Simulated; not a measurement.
# H8Cl8, a composed functional: a self-consistent calculation at fixed positions

Program: an electronic-structure code (development build), plane waves with its own PAW datasets. The cell is a slab in vacuum. It was generated, and needn't be a real material.

## Input

Lengths are in Å, energies in eV and positions fractional. Keys for the starting density, mixing and convergence are left out.

```yaml
crystal:
  lattice:
    - [3.905544, 0.0, 0.0]
    - [1.964581, 3.387447, 0.0]
    - [0.0, 0.0, 40.80337079]
  atoms:
    - { symbol: H, position: [0.232834, 0.250717, 0.24308619] }
    - { symbol: H, position: [0.615138, 0.566061, 0.32515155] }
    - { symbol: H, position: [0.971478, 0.868652, 0.40001264] }
    - { symbol: H, position: [0.261364, 0.20235, 0.47980704] }
    - { symbol: H, position: [0.629124, 0.512114, 0.5549961] }
    - { symbol: H, position: [0.982187, 0.866052, 0.63120122] }
    - { symbol: H, position: [0.356826, 0.165834, 0.71417056] }
    - { symbol: H, position: [0.682213, 0.450901, 0.79168388] }
    - { symbol: Cl, position: [0.566973, 0.533246, 0.20831612] }
    - { symbol: Cl, position: [0.972834, 0.871242, 0.2849025] }
    - { symbol: Cl, position: [0.275399, 0.22518, 0.36609695] }
    - { symbol: Cl, position: [0.587529, 0.590657, 0.43761039] }
    - { symbol: Cl, position: [0.977548, 0.863815, 0.5191172] }
    - { symbol: Cl, position: [0.323638, 0.176118, 0.59414825] }
    - { symbol: Cl, position: [0.646063, 0.484934, 0.67280991] }
    - { symbol: Cl, position: [0.011727, 0.804786, 0.7501101] }
kpoints:
  mp_grid: { grid: [5, 5, 1], shift: [0.5, 0.0, 0.0] }
magnetization:
  spin_polarized: false
scf:
  occupations: { method: cold, width: 0.232 }
  lower_state_search: "off"
hamiltonian:
  pseudopotentials: { kind: paw }
  xc: { exchange: r2scan, correlation: pbe }
efield:
  axis: 3
  dipole_correction: true
  amplitude: 0.182
basis:
  ecutwfc: 500
```

## Result

- Free energy: -8774.4434 eV per cell, -548.4027 eV per atom (its zero depends on the PAW datasets)
- Energy extrapolated to zero smearing: -8774.5338 eV per cell
- Valence electrons: 64
- k-points at the start of the run: 13
- Spin: not polarised

Electrons near each atom are the smooth valence density's integral over a sphere (radii in Å: H 0.66, Cl 1.28). The spheres may overlap, only waves up to 11 Å⁻¹ are summed, and the values aren't ionic charges.

| Atom | Electrons |
|---|---|
| H 1 | 0.27 |
| H 2 | 0.27 |
| H 3 | 0.27 |
| H 4 | 0.27 |
| H 5 | 0.27 |
| H 6 | 0.27 |
| H 7 | 0.28 |
| H 8 | 0.34 |
| Cl 9 | 5.92 |
| Cl 10 | 5.96 |
| Cl 11 | 5.97 |
| Cl 12 | 5.97 |
| Cl 13 | 5.97 |
| Cl 14 | 5.98 |
| Cl 15 | 5.97 |
| Cl 16 | 5.94 |

Long-wave Fourier components of the smooth valence density, as its integral over the cell times exp(-iG·r), in electrons:

| h k l | d, Å | Re | Im |
|---|---|---|---|
| 0 0 1 | 40.803 | -30.6 | -3.15 |
| 0 0 2 | 20.402 | -10.9 | -2.22 |
| 0 0 3 | 13.601 | 4.45 | 1.23 |
| 0 0 4 | 10.201 | 7.42 | 3.74 |
| 0 0 5 | 8.161 | 3.25 | 1.50 |
| 0 0 6 | 6.801 | -5.50 | -4.35 |
| 0 0 7 | 5.829 | -2.71 | -1.67 |
| 0 0 8 | 5.100 | 0.57 | -0.94 |
| 0 0 9 | 4.534 | 2.13 | 5.70 |
| 0 0 10 | 4.080 | 2.10 | 3.62 |
| 0 0 11 | 3.709 | -1.45 | -5.17 |
| 0 0 12 | 3.400 | -0.50 | -15.3 |
| 1 1 0 | 3.389 | 5.76 | 0.98 |
| 0 1 0 | 3.387 | -2.51 | 4.21 |

This state isn't known to be the ground state.
